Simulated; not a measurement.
# HoCo2B2, r2SCAN: a self-consistent calculation at fixed positions

Program: an electronic-structure code (development build), plane waves with its own PAW datasets. The cell is a known structure type with other elements put in, at an estimated volume. It was generated, and needn't be a real material.

## Input

Lengths are in Å, energies in eV and positions fractional. Keys for the starting density, mixing and convergence are left out.

```yaml
crystal:
  lattice:
    - [0.0, 3.50660863, 0.0]
    - [3.50660863, 0.0, 0.0]
    - [1.75330432, 1.75330432, -4.60236314]
  atoms:
    - { symbol: Ho, position: [0.0, 0.0, 0.0], spin: 4.0 }
    - { symbol: Co, position: [0.75, 0.25, 0.5], spin: 3.0 }
    - { symbol: Co, position: [0.25, 0.75, 0.5], spin: 3.0 }
    - { symbol: B, position: [0.375, 0.375, 0.25], spin: 0.0 }
    - { symbol: B, position: [0.625, 0.625, 0.75], spin: 0.0 }
kpoints:
  mp_grid: { grid: [6, 6, 4], shift: [0.5, 0.5, 0.5] }
magnetization:
  spin_polarized: true
scf:
  occupations: { method: gaussian, width: 0.1709 }
hamiltonian:
  pseudopotentials: { kind: paw }
  xc: r2scan
basis:
  ecutwfc: 500
```

## Result

- Free energy: -21910.4376 eV per cell, -4382.0875 eV per atom (its zero depends on the PAW datasets)
- Energy extrapolated to zero smearing: -21910.4176 eV per cell
- Valence electrons: 61
- k-points at the start of the run: 72 (the crystal's symmetry wasn't imposed)
- Spin: collinear
- Total spin moment of the cell: about 4.1 μB

Electrons near each atom are the smooth valence density's integral over a sphere (radii in Å: Ho 1.40, Co 1.39, B 1.15). The spheres may overlap, only waves up to 11 Å⁻¹ are summed, and the values aren't ionic charges. The spin moments are the program's own, from other spheres that don't overlap.

| Atom | Electrons | Spin moment, μB |
|---|---|---|
| Ho 1 | 18.88 | 3.99 |
| Co 2 | 17.39 | 0.04 |
| Co 3 | 17.39 | 0.04 |
| B 4 | 2.92 | -0.01 |
| B 5 | 2.92 | -0.01 |

Long-wave Fourier components of the smooth valence density, as its integral over the cell times exp(-iG·r), in electrons:

| h k l | d, Å | Re | Im |
|---|---|---|---|
| 0 0 1 | 4.602 | -12.8 | 0.00 |
| 0 1 1 | 3.277 | 12.0 | 0.00 |
| 1 0 1 | 3.277 | 12.0 | 0.00 |
| 0 1 0 | 3.277 | 12.0 | 0.00 |
| 1 0 0 | 3.277 | 12.0 | 0.00 |
| 1 1 1 | 2.479 | -9.09 | 0.00 |
| 1 -1 0 | 2.479 | -9.09 | 0.00 |
| 0 1 2 | 2.309 | 11.9 | 0.00 |
| 1 0 2 | 2.309 | 11.9 | 0.00 |
| 0 1 -1 | 2.309 | 11.9 | 0.00 |
| 1 0 -1 | 2.309 | 11.9 | 0.00 |
| 0 0 2 | 2.301 | 30.4 | 0.00 |
| 1 1 2 | 2.183 | 30.7 | 0.00 |
| 1 -1 1 | 2.183 | 30.7 | 0.00 |

This state isn't known to be the ground state. An open f shell has many self-consistent states, and a run often ends in a higher one.
